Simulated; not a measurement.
# Si4Cu4Tb3, r2SCAN: a self-consistent calculation at fixed positions

Program: an electronic-structure code (development build), plane waves with its own PAW datasets. The cell matches entry 1532699 of the Crystallography Open Database, at 1.004 times its volume per atom.

## Input

Lengths are in Å, energies in eV and positions fractional. Keys for the starting density, mixing and convergence are left out.

```yaml
crystal:
  lattice:
    - [0.0, 0.0, 4.126482]
    - [0.0, -6.532679, 0.0]
    - [6.849099, 3.26634, -2.063241]
  atoms:
    - { symbol: Si, position: [0.215, 0.715, 0.43] }
    - { symbol: Si, position: [0.785, 0.285, 0.57] }
    - { symbol: Cu, position: [0.331, 0.147, 0.662] }
    - { symbol: Cu, position: [0.669, 0.853, 0.338] }
    - { symbol: Cu, position: [0.331, 0.515, 0.662] }
    - { symbol: Cu, position: [0.669, 0.485, 0.338] }
    - { symbol: Si, position: [0.5, 0.838, 0.0] }
    - { symbol: Si, position: [0.5, 0.162, 0.0] }
    - { symbol: Tb, position: [0.123, 0.123, 0.246] }
    - { symbol: Tb, position: [0.877, 0.877, 0.754] }
    - { symbol: Tb, position: [0.0, 0.5, 0.0] }
kpoints:
  mp_grid: { grid: [5, 3, 3], shift: [0.5, 0.0, 0.0] }
magnetization:
  spin_polarized: false
scf:
  occupations: { method: fermi_dirac, width: 0.031 }
hamiltonian:
  pseudopotentials: { kind: paw }
  xc: r2scan
basis:
  ecutwfc: 500
```

## Result

- Free energy: -58941.0852 eV per cell, -5358.2805 eV per atom (its zero depends on the PAW datasets)
- Energy extrapolated to zero smearing: -58941.0746 eV per cell
- Valence electrons: 149
- k-points at the start of the run: 23 (the crystal's symmetry wasn't imposed)
- Spin: not polarised

Electrons near each atom are the smooth valence density's integral over a sphere (radii in Å: Si 1.40, Cu 1.40, Tb 1.40). The spheres may overlap, only waves up to 11 Å⁻¹ are summed, and the values aren't ionic charges.

| Atom | Electrons |
|---|---|
| Si 1 | 3.49 |
| Si 2 | 3.49 |
| Cu 3 | 18.75 |
| Cu 4 | 18.75 |
| Cu 5 | 18.75 |
| Cu 6 | 18.75 |
| Si 7 | 3.83 |
| Si 8 | 3.83 |
| Tb 9 | 16.95 |
| Tb 10 | 16.95 |
| Tb 11 | 16.76 |

Long-wave Fourier components of the smooth valence density, as its integral over the cell times exp(-iG·r), in electrons:

| h k l | d, Å | Re | Im |
|---|---|---|---|
| 0 0 1 | 6.849 | -19.3 | 0.00 |
| 0 1 -1 | 5.896 | -4.88 | 0.00 |
| 0 1 0 | 5.896 | -4.88 | 0.00 |
| 1 0 0 | 3.951 | -0.94 | 0.00 |
| 1 0 -1 | 3.951 | -0.94 | 0.00 |
| 0 1 -2 | 3.743 | -1.89 | 0.00 |
| 0 1 1 | 3.743 | -1.89 | 0.00 |
| 1 1 -1 | 3.489 | 33.0 | 0.00 |
| 1 -1 0 | 3.489 | 32.9 | 0.00 |
| 0 0 2 | 3.425 | -35.4 | 0.00 |
| 0 2 -1 | 3.266 | -2.40 | 0.00 |
| 1 1 -2 | 3.109 | -22.9 | 0.00 |
| 1 -1 1 | 3.109 | -23.0 | 0.00 |
| 1 1 0 | 3.109 | -22.9 | 0.00 |

This state isn't known to be the ground state.
